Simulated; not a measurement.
# RuF3, r2SCAN: a self-consistent calculation at fixed positions

Program: an electronic-structure code (development build), plane waves with its own PAW datasets. The cell is a known structure type with other elements put in, at an estimated volume. It was generated, and needn't be a real material.

## Input

Lengths are in Å, energies in eV and positions fractional. Keys for the starting density, mixing and convergence are left out.

```yaml
crystal:
  lattice:
    - [3.90379528, 0.0, 0.0]
    - [0.0, 3.90379528, 0.0]
    - [0.0, 0.0, 3.90379528]
  symmetry: { detect: false, time_reversal: true }
  atoms:
    - { symbol: Ru, position: [0.0, 0.0, 0.0], spin: 5.0 }
    - { symbol: F, position: [0.5, 0.0, 0.0] }
    - { symbol: F, position: [0.0, 0.5, 0.0] }
    - { symbol: F, position: [0.0, 0.0, 0.5] }
kpoints:
  mp_grid: { grid: [5, 5, 5], shift: [0.0, 0.0, 0.0] }
magnetization:
  spin_polarized: true
scf:
  occupations: { method: gaussian, width: 0.0254 }
hamiltonian:
  pseudopotentials: { kind: paw }
  xc: r2scan
basis:
  ecutwfc: 500
```

## Result

- Free energy: -8318.0804 eV per cell, -2079.5201 eV per atom (its zero depends on the PAW datasets)
- Energy extrapolated to zero smearing: -8318.0803 eV per cell
- Valence electrons: 37
- k-points at the start of the run: 63
- Spin: collinear
- Total spin moment of the cell: about 1.2 μB

Electrons near each atom are the smooth valence density's integral over a sphere (radii in Å: Ru 1.40, F 0.96). The spheres may overlap, only waves up to 11 Å⁻¹ are summed, and the values aren't ionic charges. The spin moments are the program's own, from other spheres that don't overlap.

| Atom | Electrons | Spin moment, μB |
|---|---|---|
| Ru 1 | 15.58 | 0.77 |
| F 2 | 6.80 | 0.08 |
| F 3 | 6.80 | 0.05 |
| F 4 | 6.80 | 0.05 |

Long-wave Fourier components of the smooth valence density, as its integral over the cell times exp(-iG·r), in electrons:

| h k l | d, Å | Re | Im |
|---|---|---|---|
| 0 0 1 | 3.904 | 17.4 | 0.00 |
| 0 1 0 | 3.904 | 17.4 | 0.00 |
| 1 0 0 | 3.904 | 17.5 | 0.00 |
| 0 1 1 | 2.760 | 3.53 | 0.00 |
| 0 1 -1 | 2.760 | 3.53 | 0.00 |
| 1 0 1 | 2.760 | 3.56 | 0.00 |
| 1 0 -1 | 2.760 | 3.56 | 0.00 |
| 1 1 0 | 2.760 | 3.56 | 0.00 |
| 1 -1 0 | 2.760 | 3.56 | 0.00 |
| 1 1 1 | 2.254 | -6.43 | 0.00 |
| 1 1 -1 | 2.254 | -6.43 | 0.00 |
| 1 -1 1 | 2.254 | -6.43 | 0.00 |
| 1 -1 -1 | 2.254 | -6.43 | 0.00 |
| 0 0 2 | 1.952 | 17.2 | 0.00 |

This state isn't known to be the ground state.
